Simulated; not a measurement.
# Fe4Yb2, PBE: a self-consistent calculation at fixed positions

Program: an electronic-structure code (development build), plane waves with its own PAW datasets. The cell is a known structure type with other elements put in, then strained and with its atoms displaced. It was generated, and needn't be a real material.

## Input

Lengths are in Å, energies in eV and positions fractional. Keys for the starting density, mixing and convergence are left out.

```yaml
crystal:
  lattice:
    - [2.655638, 4.647013, -0.022582]
    - [2.611045, -4.621241, 0.039362]
    - [-0.017695, 0.037752, -5.594212]
  atoms:
    - { symbol: Fe, position: [0.662681, 0.329425, 0.747295] }
    - { symbol: Fe, position: [0.319579, 0.674974, 0.252737] }
    - { symbol: Yb, position: [0.315838, 0.637696, 0.749855] }
    - { symbol: Yb, position: [0.672278, 0.333627, 0.245814] }
    - { symbol: Fe, position: [0.005412, 0.021137, 0.00318] }
    - { symbol: Fe, position: [0.006791, 0.012295, 0.504898] }
kpoints:
  mp_grid: { grid: [4, 4, 3], shift: [0.0, 0.0, 0.0] }
magnetization:
  spin_polarized: false
scf:
  occupations: { method: fermi_dirac }
  lower_state_search: "off"
hamiltonian:
  pseudopotentials: { kind: paw }
  xc: pbe
basis:
  ecutwfc: 420
```

## Result

- Free energy: -45503.2787 eV per cell, -7583.8798 eV per atom (its zero depends on the PAW datasets)
- Energy extrapolated to zero smearing: -45502.7545 eV per cell
- Valence electrons: 112
- k-points at the start of the run: 26
- Spin: not polarised

Electrons near each atom are the smooth valence density's integral over a sphere (radii in Å: Fe 1.40, Yb 1.40). The spheres may overlap, only waves up to 11 Å⁻¹ are summed, and the values aren't ionic charges.

| Atom | Electrons |
|---|---|
| Fe 1 | 15.20 |
| Fe 2 | 15.20 |
| Yb 3 | 21.99 |
| Yb 4 | 21.98 |
| Fe 5 | 15.03 |
| Fe 6 | 15.02 |

Long-wave Fourier components of the smooth valence density, as its integral over the cell times exp(-iG·r), in electrons:

| h k l | d, Å | Re | Im |
|---|---|---|---|
| 0 0 1 | 5.594 | 0.05 | 0.17 |
| 1 -1 0 | 4.634 | -7.18 | 1.78 |
| 1 0 0 | 4.598 | -2.89 | -2.43 |
| 0 1 0 | 4.560 | -8.42 | -4.77 |
| 1 -1 1 | 3.592 | -10.8 | 3.66 |
| 0 1 -1 | 3.556 | 7.02 | 1.70 |
| 1 0 1 | 3.554 | 10.3 | 0.67 |
| 1 0 -1 | 3.550 | -10.3 | 0.44 |
| 1 -1 -1 | 3.545 | 10.6 | -2.84 |
| 0 1 1 | 3.513 | -7.16 | -3.91 |
| 0 0 2 | 2.797 | -31.3 | -1.95 |
| 2 -1 0 | 2.676 | 72.6 | 2.78 |
| 1 -2 0 | 2.653 | 71.5 | 1.07 |
| 1 1 0 | 2.633 | 71.2 | 1.66 |

This state isn't known to be the ground state.
